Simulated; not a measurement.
# BiKSe2GdIn2Sb2, PBE: a self-consistent calculation at fixed positions

Program: an electronic-structure code (development build), plane waves with its own PAW datasets. The cell is a stack of two films. It was generated, and needn't be a real material.

## Input

Lengths are in Å, energies in eV and positions fractional. Keys for the starting density, mixing and convergence are left out.

```yaml
crystal:
  lattice:
    - [4.506627, 0.033502, -0.028921]
    - [-1.129754, -7.861947, -0.055514]
    - [-0.055919, 0.069405, 8.72952]
  atoms:
    - { symbol: Bi, position: [0.568172, 0.957244, 0.141363] }
    - { symbol: K, position: [0.847613, 0.468434, 0.344139] }
    - { symbol: Se, position: [0.276531, 0.179697, 0.250693] }
    - { symbol: Se, position: [0.990033, 0.680907, 0.026463] }
    - { symbol: Gd, position: [0.71226, 0.409606, 0.688759] }
    - { symbol: In, position: [0.167514, 0.011188, 0.853142] }
    - { symbol: In, position: [0.225608, 0.757721, 0.507072] }
    - { symbol: Sb, position: [0.235885, 0.651994, 0.848604] }
    - { symbol: Sb, position: [0.10817, 0.129852, 0.541355] }
kpoints:
  mp_grid: { grid: [4, 3, 2], shift: [0.0, 0.5, 0.0] }
magnetization:
  spin_polarized: false
scf:
  occupations: { method: fermi_dirac }
  lower_state_search: "off"
hamiltonian:
  pseudopotentials: { kind: paw }
  xc: pbe
basis:
  ecutwfc: 420
```

## Result

- Free energy: -58358.5128 eV per cell, -6484.2792 eV per atom (its zero depends on the PAW datasets)
- Energy extrapolated to zero smearing: -58358.0091 eV per cell
- Valence electrons: 130
- k-points at the start of the run: 14
- Spin: not polarised

Electrons near each atom are the smooth valence density's integral over a sphere (radii in Å: Bi 1.40, K 1.40, Se 1.40, Gd 1.40, In 1.40, Sb 1.40). The spheres may overlap, only waves up to 11 Å⁻¹ are summed, and the values aren't ionic charges.

| Atom | Electrons |
|---|---|
| Bi 1 | 12.79 |
| K 2 | 7.89 |
| Se 3 | 15.04 |
| Se 4 | 15.75 |
| Gd 5 | 15.81 |
| In 6 | 11.40 |
| In 7 | 11.34 |
| Sb 8 | 13.88 |
| Sb 9 | 13.10 |

Long-wave Fourier components of the smooth valence density, as its integral over the cell times exp(-iG·r), in electrons:

| h k l | d, Å | Re | Im |
|---|---|---|---|
| 0 0 1 | 8.728 | 2.61 | 5.25 |
| 0 1 0 | 7.853 | 5.39 | 5.44 |
| 0 1 -1 | 5.885 | 11.6 | 37.6 |
| 0 1 1 | 5.792 | -4.25 | 7.20 |
| 1 0 0 | 4.456 | 18.1 | -26.2 |
| 0 0 2 | 4.364 | -1.81 | -4.60 |
| 1 -1 0 | 4.151 | -13.5 | -32.0 |
| 1 0 -1 | 3.993 | -1.37 | -7.54 |
| 1 0 1 | 3.945 | 0.55 | 8.58 |
| 0 2 0 | 3.926 | -0.81 | -21.7 |
| 0 1 -2 | 3.841 | 12.0 | 32.6 |
| 0 1 2 | 3.789 | -3.99 | 19.9 |
| 1 -1 -1 | 3.757 | -13.2 | 3.12 |
| 1 -1 1 | 3.741 | -4.04 | -6.61 |

This state isn't known to be the ground state.
